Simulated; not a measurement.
# P6TlCs3, r2SCAN: a self-consistent calculation at fixed positions

Program: an electronic-structure code (development build), plane waves with its own PAW datasets. The cell is a known structure type with other elements put in, at an estimated volume. It was generated, and needn't be a real material.

## Input

Lengths are in Å, energies in eV and positions fractional. Keys for the starting density, mixing and convergence are left out.

```yaml
crystal:
  lattice:
    - [0.0, 7.180495, 0.0]
    - [7.180495, 0.0, 0.0]
    - [3.590247, 3.590247, -5.0972]
  atoms:
    - { symbol: P, position: [0.0, 0.29, 0.0] }
    - { symbol: P, position: [0.29, 0.0, 0.0] }
    - { symbol: P, position: [0.0, 0.71, 0.0] }
    - { symbol: P, position: [0.71, 0.0, 0.0] }
    - { symbol: Tl, position: [0.0, 0.0, 0.0] }
    - { symbol: P, position: [0.21, 0.21, 0.58] }
    - { symbol: P, position: [0.79, 0.79, 0.42] }
    - { symbol: Cs, position: [0.5, 0.5, 0.0] }
    - { symbol: Cs, position: [0.75, 0.25, 0.5] }
    - { symbol: Cs, position: [0.25, 0.75, 0.5] }
kpoints:
  mp_grid: { grid: [3, 3, 4], shift: [0.0, 0.0, 0.5] }
magnetization:
  spin_polarized: false
scf:
  occupations: { method: fermi_dirac }
  lower_state_search: "off"
hamiltonian:
  pseudopotentials: { kind: paw }
  xc: r2scan
basis:
  ecutwfc: 500
```

## Result

- Free energy: -33051.3191 eV per cell, -3305.1319 eV per atom (its zero depends on the PAW datasets)
- Energy extrapolated to zero smearing: -33051.2037 eV per cell
- Valence electrons: 70
- k-points at the start of the run: 12
- Spin: not polarised

Electrons near each atom are the smooth valence density's integral over a sphere (radii in Å: P 1.39, Tl 1.40, Cs 1.40). The spheres may overlap, only waves up to 11 Å⁻¹ are summed, and the values aren't ionic charges.

| Atom | Electrons |
|---|---|
| P 1 | 4.80 |
| P 2 | 4.80 |
| P 3 | 4.80 |
| P 4 | 4.80 |
| Tl 5 | 13.36 |
| P 6 | 4.67 |
| P 7 | 4.67 |
| Cs 8 | 6.73 |
| Cs 9 | 6.79 |
| Cs 10 | 6.79 |

Long-wave Fourier components of the smooth valence density, as its integral over the cell times exp(-iG·r), in electrons:

| h k l | d, Å | Re | Im |
|---|---|---|---|
| 0 1 0 | 5.870 | 11.9 | 0.00 |
| 0 1 1 | 5.870 | 11.9 | 0.00 |
| 1 0 0 | 5.870 | 11.9 | 0.00 |
| 1 0 1 | 5.870 | 11.9 | 0.00 |
| 0 0 1 | 5.097 | 12.0 | 0.00 |
| 1 1 1 | 5.077 | 7.62 | 0.00 |
| 1 -1 0 | 5.077 | 7.62 | 0.00 |
| 1 1 0 | 3.597 | 13.4 | 0.00 |
| 1 1 2 | 3.597 | 13.4 | 0.00 |
| 1 -1 1 | 3.597 | 13.4 | 0.00 |
| 1 -1 -1 | 3.597 | 13.4 | 0.00 |
| 0 2 1 | 3.590 | 25.5 | 0.00 |
| 2 0 1 | 3.590 | 25.5 | 0.00 |
| 0 1 2 | 3.071 | 3.95 | 0.00 |

This state isn't known to be the ground state.
